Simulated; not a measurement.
# CdNi3N, a composed functional: a self-consistent calculation at fixed positions

Program: an electronic-structure code (development build), plane waves with its own PAW datasets. The cell matches entry 1563188 of the Crystallography Open Database, at 1.018 times its volume per atom.

## Input

Lengths are in Å, energies in eV and positions fractional. Keys for the starting density, mixing and convergence are left out.

```yaml
crystal:
  lattice:
    - [3.871571, 0.0, 0.0]
    - [0.0, 3.871571, 0.0]
    - [0.0, 0.0, 3.871571]
  atoms:
    - { symbol: Cd, position: [0.0, 0.0, 0.0] }
    - { symbol: Ni, position: [0.0, 0.5, 0.5], spin: 2.0 }
    - { symbol: Ni, position: [0.5, 0.0, 0.5], spin: 2.0 }
    - { symbol: Ni, position: [0.5, 0.5, 0.0], spin: 2.0 }
    - { symbol: "N", position: [0.5, 0.5, 0.5] }
kpoints:
  mp_grid: { grid: [5, 5, 5], shift: [0, 0, 0] }
magnetization:
  spin_polarized: true
scf:
  occupations: { method: fermi_dirac }
hamiltonian:
  pseudopotentials: { kind: paw }
  xc:
    exchange: pbe
    correlation: pbe
    exx: { coeff: 0.321, omega: 0.153 }
basis:
  ecutwfc: 420
```

## Result

- Free energy: -26155.6418 eV per cell, -5231.1284 eV per atom (its zero depends on the PAW datasets)
- Energy extrapolated to zero smearing: -26155.6317 eV per cell
- Valence electrons: 79
- k-points at the start of the run: 10
- Spin: collinear
- Total spin moment of the cell: about 1.3 μB

Electrons near each atom are the smooth valence density's integral over a sphere (radii in Å: Cd 1.40, Ni 1.38, N 1.02). The spheres may overlap, only waves up to 11 Å⁻¹ are summed, and the values aren't ionic charges. The spin moments are the program's own, from other spheres that don't overlap.

| Atom | Electrons | Spin moment, μB |
|---|---|---|
| Cd 1 | 18.95 | -0.05 |
| Ni 2 | 18.07 | 0.56 |
| Ni 3 | 18.07 | 0.56 |
| Ni 4 | 18.07 | 0.56 |
| N 5 | 5.09 | -0.29 |

Long-wave Fourier components of the smooth valence density, as its integral over the cell times exp(-iG·r), in electrons:

| h k l | d, Å | Re | Im |
|---|---|---|---|
| 0 0 1 | 3.872 | -3.50 | 0.00 |
| 0 1 0 | 3.872 | -3.50 | 0.00 |
| 1 0 0 | 3.872 | -3.50 | 0.00 |
| 0 1 1 | 2.738 | 2.63 | 0.00 |
| 0 1 -1 | 2.738 | 2.63 | 0.00 |
| 1 0 1 | 2.738 | 2.63 | 0.00 |
| 1 0 -1 | 2.738 | 2.63 | 0.00 |
| 1 1 0 | 2.738 | 2.63 | 0.00 |
| 1 -1 0 | 2.738 | 2.63 | 0.00 |
| 1 1 1 | 2.235 | 42.4 | 0.00 |
| 1 1 -1 | 2.235 | 42.4 | 0.00 |
| 1 -1 1 | 2.235 | 42.4 | 0.00 |
| 1 -1 -1 | 2.235 | 42.4 | 0.00 |
| 0 0 2 | 1.936 | 41.6 | 0.00 |

This state isn't known to be the ground state.
